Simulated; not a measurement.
# Zr2Se2Ge2, HSE06: a self-consistent calculation at fixed positions

Program: an electronic-structure code (development build), plane waves with its own PAW datasets. The cell is a known structure type with other elements put in, then strained and with its atoms displaced. It was generated, and needn't be a real material.

## Input

Lengths are in Å, energies in eV and positions fractional. Keys for the starting density, mixing and convergence are left out.

```yaml
crystal:
  lattice:
    - [3.805464, -0.02312, 0.000229]
    - [-0.02312, 3.77061, -0.057266]
    - [0.000506, -0.126645, 8.234894]
  atoms:
    - { symbol: Zr, position: [0.003637, 0.510664, 0.277257] }
    - { symbol: Zr, position: [0.502311, 0.004011, 0.720493] }
    - { symbol: Se, position: [0.996853, 0.507035, 0.616793] }
    - { symbol: Se, position: [0.495814, 0.999733, 0.372341] }
    - { symbol: Ge, position: [0.006943, 0.993028, 0.998981] }
    - { symbol: Ge, position: [0.508673, 0.505588, 0.994312] }
kpoints:
  mp_grid: { grid: [3, 3, 2], shift: [0, 0, 0] }
magnetization:
  spin_polarized: false
scf:
  occupations: { method: fermi_dirac }
hamiltonian:
  pseudopotentials: { kind: paw }
  xc: hse06
basis:
  ecutwfc: 420
```

## Result

The hybrid ran on the mesh above. Its free energy and density were then corrected to a 5×5×3 mesh, by adding the change that a PBE run showed between the two meshes.

- Free energy: -27911.5447 eV per cell, -4651.9241 eV per atom (its zero depends on the PAW datasets)
- Valence electrons: 84
- k-points at the start of the run: 10
- Spin: not polarised

Electrons near each atom are the smooth valence density's integral over a sphere (radii in Å: Zr 1.40, Se 1.40, Ge 1.40). The spheres may overlap, only waves up to 11 Å⁻¹ are summed, and the values aren't ionic charges.

| Atom | Electrons |
|---|---|
| Zr 1 | 9.91 |
| Zr 2 | 9.89 |
| Se 3 | 15.23 |
| Se 4 | 15.23 |
| Ge 5 | 13.05 |
| Ge 6 | 13.06 |

Long-wave Fourier components of the smooth valence density, as its integral over the cell times exp(-iG·r), in electrons:

| h k l | d, Å | Re | Im |
|---|---|---|---|
| 0 0 1 | 8.232 | 0.92 | -0.21 |
| 0 0 2 | 4.116 | 8.60 | 0.80 |
| 1 0 0 | 3.805 | 0.00 | -0.03 |
| 0 1 0 | 3.769 | 0.02 | 1.73 |
| 0 1 -1 | 3.467 | 0.19 | 3.76 |
| 1 0 -1 | 3.454 | 0.20 | -2.62 |
| 1 0 1 | 3.454 | -1.11 | 2.95 |
| 0 1 1 | 3.388 | 0.72 | -3.14 |
| 0 1 -2 | 2.823 | -1.61 | -16.0 |
| 1 0 -2 | 2.794 | 0.86 | 17.8 |
| 1 0 2 | 2.794 | 1.92 | -17.4 |
| 0 0 3 | 2.744 | 36.9 | 2.66 |
| 0 1 2 | 2.738 | -1.09 | 16.8 |
| 1 -1 0 | 2.694 | -12.3 | -2.15 |

This state isn't known to be the ground state.
